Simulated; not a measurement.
# WBa2ZnO6, r2SCAN: a self-consistent calculation at fixed positions

Program: an electronic-structure code (development build), plane waves with its own PAW datasets. The cell is a slab in vacuum. It was generated, and needn't be a real material.

## Input

Lengths are in Å, energies in eV and positions fractional. Keys for the starting density, mixing and convergence are left out.

```yaml
crystal:
  lattice:
    - [5.630367, 0.0, 0.0]
    - [2.983989, 5.12225, 0.0]
    - [0.0, 0.0, 12.158534]
  atoms:
    - { symbol: W, position: [0.148964, 0.100423, 0.146457] }
    - { symbol: Ba, position: [0.476947, 0.424703, 0.246665] }
    - { symbol: Ba, position: [0.802435, 0.777777, 0.051064] }
    - { symbol: Zn, position: [0.817845, 0.761714, 0.328274] }
    - { symbol: O, position: [0.413944, 0.973309, 0.243938] }
    - { symbol: O, position: [0.291185, 0.294521, 0.058899] }
    - { symbol: O, position: [0.830908, 0.268332, 0.039442] }
    - { symbol: O, position: [0.963305, 0.966202, 0.225094] }
    - { symbol: O, position: [0.998039, 0.382673, 0.237834] }
    - { symbol: O, position: [0.294218, 0.831331, 0.05658] }
kpoints:
  mp_grid: { grid: [4, 4, 1], shift: [0.5, 0.0, 0.0] }
magnetization:
  spin_polarized: false
scf:
  occupations: { method: methfessel_paxton, width: 0.1286 }
  lower_state_search: "off"
hamiltonian:
  pseudopotentials: { kind: paw }
  xc: r2scan
basis:
  ecutwfc: 500
```

## Result

- Free energy: -29066.9149 eV per cell, -2906.6915 eV per atom (its zero depends on the PAW datasets)
- Energy extrapolated to zero smearing: -29066.9149 eV per cell
- Valence electrons: 82
- k-points at the start of the run: 8
- Spin: not polarised

Electrons near each atom are the smooth valence density's integral over a sphere (radii in Å: W 1.40, Ba 1.40, Zn 1.40, O 0.95). The spheres may overlap, only waves up to 11 Å⁻¹ are summed, and the values aren't ionic charges.

| Atom | Electrons |
|---|---|
| W 1 | 14.32 |
| Ba 2 | 7.34 |
| Ba 3 | 7.33 |
| Zn 4 | 10.95 |
| O 5 | 5.86 |
| O 6 | 5.62 |
| O 7 | 5.57 |
| O 8 | 5.78 |
| O 9 | 5.80 |
| O 10 | 5.81 |

Long-wave Fourier components of the smooth valence density, as its integral over the cell times exp(-iG·r), in electrons:

| h k l | d, Å | Re | Im |
|---|---|---|---|
| 0 0 1 | 12.159 | 30.2 | -56.3 |
| 0 0 2 | 6.079 | -13.5 | -20.3 |
| 0 1 0 | 5.122 | 12.0 | -0.48 |
| 1 1 0 | 5.002 | -8.84 | -8.25 |
| 1 0 0 | 4.865 | 12.1 | -1.53 |
| 0 1 1 | 4.720 | 6.62 | -17.6 |
| 0 1 -1 | 4.720 | 6.55 | 0.32 |
| 1 1 1 | 4.626 | -2.17 | -2.55 |
| 1 1 -1 | 4.626 | 8.70 | -16.7 |
| 1 0 1 | 4.517 | 2.58 | -17.8 |
| 1 0 -1 | 4.517 | 5.55 | -0.22 |
| 0 0 3 | 4.053 | 8.44 | 0.62 |
| 0 1 2 | 3.917 | -15.8 | -9.26 |
| 0 1 -2 | 3.917 | 10.0 | 7.70 |

This state isn't known to be the ground state.
